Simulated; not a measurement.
# NiCr2Na3O6, PBEsol: a self-consistent calculation at fixed positions

Program: an electronic-structure code (development build), plane waves with its own PAW datasets. The cell is a known structure type with other elements put in, at an estimated volume. It was generated, and needn't be a real material.

## Input

Lengths are in Å, energies in eV and positions fractional. Keys for the starting density, mixing and convergence are left out.

```yaml
crystal:
  lattice:
    - [2.70630016, 4.67521323, 0.0]
    - [2.70630016, -4.67521323, 0.0]
    - [1.8552605, 0.0, -5.11115502]
  atoms:
    - { symbol: Ni, position: [0.0, 0.0, 0.0] }
    - { symbol: Cr, position: [0.66744, 0.33256, 0.0] }
    - { symbol: Cr, position: [0.33256, 0.66744, 0.0] }
    - { symbol: Na, position: [0.5, 0.5, 0.5] }
    - { symbol: Na, position: [0.8322, 0.1678, 0.5] }
    - { symbol: Na, position: [0.1678, 0.8322, 0.5] }
    - { symbol: O, position: [0.6362, 0.9292, 0.2153] }
    - { symbol: O, position: [0.0708, 0.3638, 0.7847] }
    - { symbol: O, position: [0.3638, 0.0708, 0.7847] }
    - { symbol: O, position: [0.9292, 0.6362, 0.2153] }
    - { symbol: O, position: [0.7788, 0.7788, 0.7946] }
    - { symbol: O, position: [0.2212, 0.2212, 0.2054] }
kpoints:
  mp_grid: { grid: [4, 4, 4], shift: [0.0, 0.0, 0.5] }
magnetization:
  spin_polarized: false
scf:
  occupations: { method: fermi_dirac, width: 0.0305 }
  lower_state_search: "off"
hamiltonian:
  pseudopotentials: { kind: paw }
  xc: pbesol
basis:
  ecutwfc: 420
```

## Result

- Free energy: -20295.0467 eV per cell, -1691.2539 eV per atom (its zero depends on the PAW datasets)
- Energy extrapolated to zero smearing: -20295.0315 eV per cell
- Valence electrons: 109
- k-points at the start of the run: 20
- Spin: not polarised

Electrons near each atom are the smooth valence density's integral over a sphere (radii in Å: Ni 1.38, Cr 1.40, Na 1.40, O 0.95). The spheres may overlap, only waves up to 11 Å⁻¹ are summed, and the values aren't ionic charges.

| Atom | Electrons |
|---|---|
| Ni 1 | 18.81 |
| Cr 2 | 13.17 |
| Cr 3 | 13.17 |
| Na 4 | 8.67 |
| Na 5 | 8.65 |
| Na 6 | 8.65 |
| O 7 | 5.59 |
| O 8 | 5.59 |
| O 9 | 5.59 |
| O 10 | 5.59 |
| O 11 | 5.59 |
| O 12 | 5.59 |

Long-wave Fourier components of the smooth valence density, as its integral over the cell times exp(-iG·r), in electrons:

| h k l | d, Å | Re | Im |
|---|---|---|---|
| 0 0 1 | 5.111 | 23.7 | 0.00 |
| 1 -1 0 | 4.675 | 8.82 | 0.00 |
| 0 1 0 | 4.469 | 8.73 | 0.00 |
| 1 0 0 | 4.469 | 8.73 | 0.00 |
| 0 1 1 | 4.013 | 7.58 | 0.00 |
| 1 0 1 | 4.013 | 7.58 | 0.00 |
| 1 -1 1 | 3.450 | 5.69 | 0.00 |
| 1 -1 -1 | 3.450 | 5.69 | 0.00 |
| 0 1 -1 | 2.954 | 3.29 | 0.00 |
| 1 0 -1 | 2.954 | 3.29 | 0.00 |
| 1 1 1 | 2.670 | 9.01 | 0.00 |
| 1 -2 0 | 2.658 | 9.11 | 0.00 |
| 2 -1 0 | 2.658 | 9.11 | 0.00 |
| 0 1 2 | 2.576 | 0.89 | 0.00 |

This state isn't known to be the ground state.
